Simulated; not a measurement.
# In2Li4Au2, PBE: a self-consistent calculation at fixed positions

Program: an electronic-structure code (development build), plane waves with its own PAW datasets. The cell is a slab in vacuum. It was generated, and needn't be a real material.

## Input

Lengths are in Å, energies in eV and positions fractional. Keys for the starting density, mixing and convergence are left out.

```yaml
crystal:
  lattice:
    - [4.529939, 0.0, 0.0]
    - [0.118901, -4.600662, 0.0]
    - [0.0, 0.0, 17.845472]
  atoms:
    - { symbol: In, position: [0.126921, 0.850582, 0.043959] }
    - { symbol: In, position: [0.601506, 0.35102, 0.220257] }
    - { symbol: Li, position: [0.583326, 0.890793, 0.14128] }
    - { symbol: Li, position: [0.083875, 0.355761, 0.323648] }
    - { symbol: Au, position: [0.11634, 0.346496, 0.136962] }
    - { symbol: Au, position: [0.584172, 0.81552, 0.31998] }
    - { symbol: Li, position: [0.655972, 0.376686, 0.043133] }
    - { symbol: Li, position: [0.099067, 0.862366, 0.224505] }
kpoints:
  mp_grid: { grid: [4, 4, 1], shift: [0.0, 0.0, 0.0] }
magnetization:
  spin_polarized: false
scf:
  occupations: { method: fermi_dirac }
  lower_state_search: "off"
hamiltonian:
  pseudopotentials: { kind: paw }
  xc: pbe
basis:
  ecutwfc: 420
```

## Result

- Free energy: -38314.5129 eV per cell, -4789.3141 eV per atom (its zero depends on the PAW datasets)
- Energy extrapolated to zero smearing: -38314.4468 eV per cell
- Valence electrons: 76
- k-points at the start of the run: 10
- Spin: not polarised

Electrons near each atom are the smooth valence density's integral over a sphere (radii in Å: In 1.40, Li 1.40, Au 1.40). The spheres may overlap, only waves up to 11 Å⁻¹ are summed, and the values aren't ionic charges.

| Atom | Electrons |
|---|---|
| In 1 | 11.41 |
| In 2 | 11.59 |
| Li 3 | 2.79 |
| Li 4 | 2.42 |
| Au 5 | 17.92 |
| Au 6 | 17.74 |
| Li 7 | 2.54 |
| Li 8 | 2.73 |

Long-wave Fourier components of the smooth valence density, as its integral over the cell times exp(-iG·r), in electrons:

| h k l | d, Å | Re | Im |
|---|---|---|---|
| 0 0 1 | 17.846 | 22.7 | -55.8 |
| 0 0 2 | 8.923 | -17.6 | -17.5 |
| 0 0 3 | 5.949 | 4.34 | -3.76 |
| 0 1 0 | 4.601 | -2.34 | 1.38 |
| 1 0 0 | 4.528 | -2.35 | -3.12 |
| 0 0 4 | 4.461 | -5.39 | -14.5 |
| 0 1 1 | 4.455 | -4.96 | -3.32 |
| 0 1 -1 | 4.455 | -1.57 | -11.5 |
| 1 0 1 | 4.389 | 17.2 | -5.22 |
| 1 0 -1 | 4.389 | 12.8 | -20.3 |
| 0 1 2 | 4.089 | -13.2 | 14.2 |
| 0 1 -2 | 4.089 | 23.8 | -4.69 |
| 1 0 2 | 4.038 | 1.31 | -28.6 |
| 1 0 -2 | 4.038 | 29.7 | 6.61 |

This state isn't known to be the ground state.
